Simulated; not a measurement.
# Be2Pd2, LDA: a self-consistent calculation at fixed positions

Program: an electronic-structure code (development build), plane waves with its own PAW datasets. The cell is a crystal's, with a point defect. It was generated, and needn't be a real material.

## Input

Lengths are in Å, energies in eV and positions fractional. Keys for the starting density, mixing and convergence are left out.

```yaml
crystal:
  lattice:
    - [2.793439, 0.002539, -2.786725]
    - [0.002602, 2.791216, 6.3e-05]
    - [2.794028, 0.002665, 2.787315]
  atoms:
    - { symbol: Be, position: [0.960937, 0.026978, 0.058606] }
    - { symbol: Pd, position: [0.470143, 0.925823, 0.507868] }
    - { symbol: Be, position: [0.016389, 0.497528, 0.491781] }
    - { symbol: Pd, position: [0.494093, 0.487975, 0.009047] }
kpoints:
  mp_grid: { grid: [5, 6, 5], shift: [0.0, 0.0, 0.0] }
magnetization:
  spin_polarized: false
scf:
  occupations: { method: cold, width: 0.2247 }
  lower_state_search: "off"
hamiltonian:
  pseudopotentials: { kind: paw }
  xc: lda
basis:
  ecutwfc: 420
```

## Result

- Free energy: -13865.2915 eV per cell, -3466.3229 eV per atom (its zero depends on the PAW datasets)
- Energy extrapolated to zero smearing: -13865.2926 eV per cell
- Valence electrons: 40
- k-points at the start of the run: 76
- Spin: not polarised

Electrons near each atom are the smooth valence density's integral over a sphere (radii in Å: Be 1.31, Pd 1.40). The spheres may overlap, only waves up to 11 Å⁻¹ are summed, and the values aren't ionic charges.

| Atom | Electrons |
|---|---|
| Be 1 | 2.12 |
| Pd 2 | 18.03 |
| Be 3 | 2.20 |
| Pd 4 | 18.01 |

Long-wave Fourier components of the smooth valence density, as its integral over the cell times exp(-iG·r), in electrons:

| h k l | d, Å | Re | Im |
|---|---|---|---|
| 0 0 1 | 3.947 | -0.08 | -0.53 |
| 1 0 0 | 3.946 | -25.5 | -2.97 |
| 1 0 1 | 2.794 | -0.11 | 1.73 |
| 0 1 0 | 2.791 | -1.15 | 4.01 |
| 1 0 -1 | 2.787 | -0.36 | 1.97 |
| 0 1 1 | 2.280 | -16.6 | -3.86 |
| 1 1 0 | 2.280 | 1.78 | -4.33 |
| 0 1 -1 | 2.277 | -16.1 | -5.52 |
| 1 -1 0 | 2.277 | 0.30 | 2.18 |
| 1 1 1 | 1.976 | 13.2 | 4.48 |
| 0 0 2 | 1.973 | 14.4 | -1.55 |
| 2 0 0 | 1.973 | 13.8 | 3.15 |
| 1 -1 1 | 1.973 | 14.0 | -3.00 |
| 1 -1 -1 | 1.972 | 14.2 | -1.49 |

This state isn't known to be the ground state.
